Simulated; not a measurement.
# GeSe2, a composed functional: a self-consistent calculation at fixed positions

Program: an electronic-structure code (development build), plane waves with its own PAW datasets. The cell is a known structure type with other elements put in, then strained and with its atoms displaced. It was generated, and needn't be a real material.

## Input

Lengths are in Å, energies in eV and positions fractional. Keys for the starting density, mixing and convergence are left out.

```yaml
crystal:
  lattice:
    - [3.606162, 0.151331, -0.044643]
    - [-1.672024, 2.900498, 0.096477]
    - [-0.064386, 0.123493, 5.11127]
  atoms:
    - { symbol: Ge, position: [0.003595, 0.005823, 0.998318] }
    - { symbol: Se, position: [0.288732, 0.645006, 0.709893] }
    - { symbol: Se, position: [0.656434, 0.348835, 0.275829] }
kpoints:
  mp_grid: { grid: [4, 4, 2], shift: [0, 0, 0] }
magnetization:
  spin_polarized: false
scf:
  occupations: { method: fermi_dirac }
hamiltonian:
  pseudopotentials: { kind: paw }
  xc:
    exchange: pbe
    correlation: pbe
    exx: { coeff: 0.308, omega: 0.34 }
basis:
  ecutwfc: 420
```

## Result

The hybrid ran on the mesh above. Its free energy and density were then corrected to a 6×6×4 mesh, by adding the change that a PBE run showed between the two meshes.

- Free energy: -15237.2874 eV per cell, -5079.0958 eV per atom (its zero depends on the PAW datasets)
- Valence electrons: 46
- k-points at the start of the run: 20
- Spin: not polarised

Electrons near each atom are the smooth valence density's integral over a sphere (radii in Å: Ge 1.40, Se 1.40). The spheres may overlap, only waves up to 11 Å⁻¹ are summed, and the values aren't ionic charges.

| Atom | Electrons |
|---|---|
| Ge 1 | 13.22 |
| Se 2 | 15.21 |
| Se 3 | 15.19 |

Long-wave Fourier components of the smooth valence density, as its integral over the cell times exp(-iG·r), in electrons:

| h k l | d, Å | Re | Im |
|---|---|---|---|
| 0 0 1 | 5.105 | 6.30 | -0.11 |
| 1 0 0 | 3.200 | 0.95 | -1.78 |
| 0 1 0 | 2.965 | -3.42 | -0.60 |
| 1 -1 0 | 2.962 | -0.96 | -1.47 |
| 1 0 1 | 2.714 | 28.5 | 4.16 |
| 1 0 -1 | 2.708 | -7.39 | -2.42 |
| 0 1 1 | 2.623 | -4.27 | -1.08 |
| 1 -1 -1 | 2.618 | 27.5 | 2.06 |
| 0 0 2 | 2.553 | -9.02 | -1.41 |
| 1 -1 1 | 2.510 | -5.50 | -2.63 |
| 0 1 -1 | 2.509 | 26.0 | -0.84 |
| 1 0 2 | 1.998 | 7.39 | -0.03 |
| 1 0 -2 | 1.993 | 18.6 | 0.61 |
| 0 1 2 | 1.985 | 20.6 | 1.34 |

This state isn't known to be the ground state.
